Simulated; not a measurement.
# AuCoO2, r2SCAN: a self-consistent calculation at fixed positions

Program: an electronic-structure code (development build), plane waves with its own PAW datasets. The cell is a known structure type with other elements put in, then strained and with its atoms displaced. It was generated, and needn't be a real material.

## Input

Lengths are in Å, energies in eV and positions fractional. Keys for the starting density, mixing and convergence are left out.

```yaml
crystal:
  lattice:
    - [1.53988, 2.653487, 0.006607]
    - [-1.464898, 2.610196, -0.012356]
    - [0.014731, -1.761515, 6.386247]
  atoms:
    - { symbol: Au, position: [0.924384, 0.032371, 0.008814] }
    - { symbol: Co, position: [0.455222, 0.52403, 0.530159] }
    - { symbol: O, position: [0.186769, 0.03418, 0.280341] }
    - { symbol: O, position: [0.784072, 0.880908, 0.664245] }
kpoints:
  mp_grid: { grid: [7, 7, 3], shift: [0.5, 0.5, 0.5] }
magnetization:
  spin_polarized: true
scf:
  occupations: { method: gaussian, width: 0.0364 }
hamiltonian:
  pseudopotentials: { kind: paw }
  xc: r2scan
basis:
  ecutwfc: 500
```

## Result

- Free energy: -19428.3543 eV per cell, -4857.0886 eV per atom (its zero depends on the PAW datasets)
- Energy extrapolated to zero smearing: -19428.3534 eV per cell
- Valence electrons: 48
- k-points at the start of the run: 74
- Spin: collinear
- Total spin moment of the cell: about 3.0 μB

Electrons near each atom are the smooth valence density's integral over a sphere (radii in Å: Au 1.40, Co 1.39, O 0.95). The spheres may overlap, only waves up to 11 Å⁻¹ are summed, and the values aren't ionic charges. The spin moments are the program's own, from other spheres that don't overlap.

| Atom | Electrons | Spin moment, μB |
|---|---|---|
| Au 1 | 18.13 | -0.04 |
| Co 2 | 16.74 | 2.40 |
| O 3 | 5.71 | 0.11 |
| O 4 | 5.76 | 0.23 |

Long-wave Fourier components of the smooth valence density, as its integral over the cell times exp(-iG·r), in electrons:

| h k l | d, Å | Re | Im |
|---|---|---|---|
| 0 0 1 | 6.384 | -2.46 | 1.27 |
| 0 0 2 | 3.192 | 17.6 | -8.41 |
| 1 0 0 | 2.620 | 0.36 | 1.70 |
| 1 1 -1 | 2.607 | 6.38 | 1.05 |
| 0 1 0 | 2.550 | 5.14 | 1.59 |
| 1 0 -1 | 2.540 | 24.6 | 9.52 |
| 1 1 0 | 2.535 | 19.3 | 3.65 |
| 0 1 -1 | 2.496 | 21.6 | -0.94 |
| 1 0 1 | 2.322 | 11.8 | 2.69 |
| 1 1 -2 | 2.308 | 13.7 | 8.40 |
| 0 1 1 | 2.258 | 13.4 | -7.91 |
| 1 1 1 | 2.166 | -7.22 | -0.58 |
| 1 0 -2 | 2.165 | -6.92 | -0.41 |
| 0 1 -2 | 2.150 | -8.29 | -2.50 |

This state isn't known to be the ground state.
